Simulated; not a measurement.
# Au12Si, r2SCAN: a self-consistent calculation at fixed positions

Program: an electronic-structure code (development build), plane waves with its own PAW datasets. The cell is a known structure type with other elements put in, then strained and with its atoms displaced. It was generated, and needn't be a real material.

## Input

Lengths are in Å, energies in eV and positions fractional. Keys for the starting density, mixing and convergence are left out.

```yaml
crystal:
  lattice:
    - [0.000122, -0.025503, 5.231473]
    - [4.767897, -4.775074, 2.639074]
    - [4.77372, 4.781018, -2.638851]
  atoms:
    - { symbol: Au, position: [0.510768, 0.776839, 0.768538] }
    - { symbol: Au, position: [0.251868, 0.241755, 0.757087] }
    - { symbol: Au, position: [0.463165, 0.270647, 0.234671] }
    - { symbol: Au, position: [0.738762, 0.779837, 0.246524] }
    - { symbol: Au, position: [0.478088, 0.025805, 0.4782] }
    - { symbol: Au, position: [0.490633, 0.511712, 0.040856] }
    - { symbol: Au, position: [0.064701, 0.987276, 0.538803] }
    - { symbol: Au, position: [0.035765, 0.48409, 0.001593] }
    - { symbol: Si, position: [0.054514, 0.988066, 0.040924] }
    - { symbol: Au, position: [0.98691, 0.360237, 0.336361] }
    - { symbol: Au, position: [0.358425, 0.623642, 0.364362] }
    - { symbol: Au, position: [0.058236, 0.617491, 0.632557] }
    - { symbol: Au, position: [0.627405, 0.342265, 0.570623] }
kpoints:
  mp_grid: { grid: [4, 3, 3], shift: [0.0, 0.5, 0.0] }
magnetization:
  spin_polarized: false
scf:
  occupations: { method: methfessel_paxton, width: 0.1293 }
  lower_state_search: "off"
hamiltonian:
  pseudopotentials: { kind: paw }
  xc: r2scan
basis:
  ecutwfc: 500
```

## Result

- Free energy: -158591.2120 eV per cell, -12199.3240 eV per atom (its zero depends on the PAW datasets)
- Energy extrapolated to zero smearing: -158591.2105 eV per cell
- Valence electrons: 232
- k-points at the start of the run: 19
- Spin: not polarised

Electrons near each atom are the smooth valence density's integral over a sphere (radii in Å: Au 1.40, Si 1.40). The spheres may overlap, only waves up to 11 Å⁻¹ are summed, and the values aren't ionic charges.

| Atom | Electrons |
|---|---|
| Au 1 | 17.96 |
| Au 2 | 18.04 |
| Au 3 | 18.53 |
| Au 4 | 17.90 |
| Au 5 | 18.17 |
| Au 6 | 18.28 |
| Au 7 | 18.25 |
| Au 8 | 18.29 |
| Si 9 | 2.55 |
| Au 10 | 18.03 |
| Au 11 | 18.20 |
| Au 12 | 17.90 |
| Au 13 | 18.30 |

Long-wave Fourier components of the smooth valence density, as its integral over the cell times exp(-iG·r), in electrons:

| h k l | d, Å | Re | Im |
|---|---|---|---|
| 0 0 1 | 6.747 | -39.2 | -11.0 |
| 0 1 0 | 6.739 | -37.5 | -5.93 |
| 0 1 1 | 4.771 | -34.6 | 16.9 |
| 0 1 -1 | 4.765 | -26.0 | -7.67 |
| 1 1 -1 | 4.605 | -25.8 | 2.14 |
| 1 1 0 | 4.587 | -19.6 | 3.80 |
| 1 0 -1 | 4.587 | -19.5 | -6.04 |
| 1 0 0 | 4.567 | -21.5 | -20.7 |
| 0 0 2 | 3.374 | -2.74 | -7.32 |
| 0 2 0 | 3.369 | -3.95 | 8.53 |
| 1 1 -2 | 3.320 | 13.3 | 16.2 |
| 1 2 -1 | 3.318 | 7.82 | -6.66 |
| 1 0 -2 | 3.314 | 4.65 | 4.78 |
| 1 2 0 | 3.312 | -1.16 | -8.95 |

This state isn't known to be the ground state.
